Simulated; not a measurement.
# Mo2Cl6, PBE: a self-consistent calculation at fixed positions

Program: an electronic-structure code (development build), plane waves with its own PAW datasets. The cell is strained, with displaced atoms. It was generated, and needn't be a real material.

## Input

Lengths are in Å, energies in eV and positions fractional. Keys for the starting density, mixing and convergence are left out.

```yaml
crystal:
  lattice:
    - [3.031676, 4.889642, 0.011837]
    - [2.996889, -4.867896, -0.010806]
    - [4.08703, 0.000832, -6.031258]
  atoms:
    - { symbol: Mo, position: [0.177951, 0.920947, 0.014582] }
    - { symbol: Mo, position: [0.846308, 0.156916, 0.998983] }
    - { symbol: Cl, position: [0.674936, 0.346214, 0.767697] }
    - { symbol: Cl, position: [0.672327, 0.32146, 0.220003] }
    - { symbol: Cl, position: [0.339413, 0.681039, 0.18747] }
    - { symbol: Cl, position: [0.343229, 0.703984, 0.771501] }
    - { symbol: Cl, position: [0.037055, 0.002561, 0.724867] }
    - { symbol: Cl, position: [0.012127, 0.992968, 0.252394] }
kpoints:
  mp_grid: { grid: [4, 4, 3], shift: [0.5, 0.0, 0.0] }
magnetization:
  spin_polarized: false
scf:
  occupations: { method: fermi_dirac }
  lower_state_search: "off"
hamiltonian:
  pseudopotentials: { kind: paw }
  xc: pbe
basis:
  ecutwfc: 420
```

## Result

- Free energy: -16393.0431 eV per cell, -2049.1304 eV per atom (its zero depends on the PAW datasets)
- Energy extrapolated to zero smearing: -16392.9717 eV per cell
- Valence electrons: 70
- k-points at the start of the run: 24
- Spin: not polarised

Electrons near each atom are the smooth valence density's integral over a sphere (radii in Å: Mo 1.40, Cl 1.28). The spheres may overlap, only waves up to 11 Å⁻¹ are summed, and the values aren't ionic charges.

| Atom | Electrons |
|---|---|
| Mo 1 | 13.18 |
| Mo 2 | 12.62 |
| Cl 3 | 6.30 |
| Cl 4 | 6.28 |
| Cl 5 | 6.35 |
| Cl 6 | 6.21 |
| Cl 7 | 6.21 |
| Cl 8 | 6.65 |

Long-wave Fourier components of the smooth valence density, as the integral over the cell of the density times exp(-iG·r), in electrons:

| h k l | d, Å | Re | Im |
|---|---|---|---|
| 0 0 1 | 6.032 | 27.2 | -0.49 |
| 1 0 1 | 4.958 | 7.90 | -2.27 |
| 0 1 1 | 4.935 | 12.5 | -3.74 |
| 1 -1 0 | 4.879 | -6.03 | -2.90 |
| 1 0 0 | 4.459 | 10.1 | -1.92 |
| 0 1 0 | 4.428 | 16.1 | -2.81 |
| 1 -1 -1 | 3.802 | -6.43 | 0.40 |
| 1 -1 1 | 3.785 | -6.65 | 0.23 |
| 1 0 2 | 3.409 | 5.26 | -1.07 |
| 0 1 2 | 3.408 | 12.2 | -4.51 |
| 0 0 2 | 3.016 | -3.94 | -4.40 |
| 1 1 1 | 2.968 | 17.5 | -5.35 |
| 1 0 -1 | 2.950 | 5.67 | -0.41 |
| 0 1 -1 | 2.937 | 9.13 | -1.18 |

This state isn't known to be the ground state.
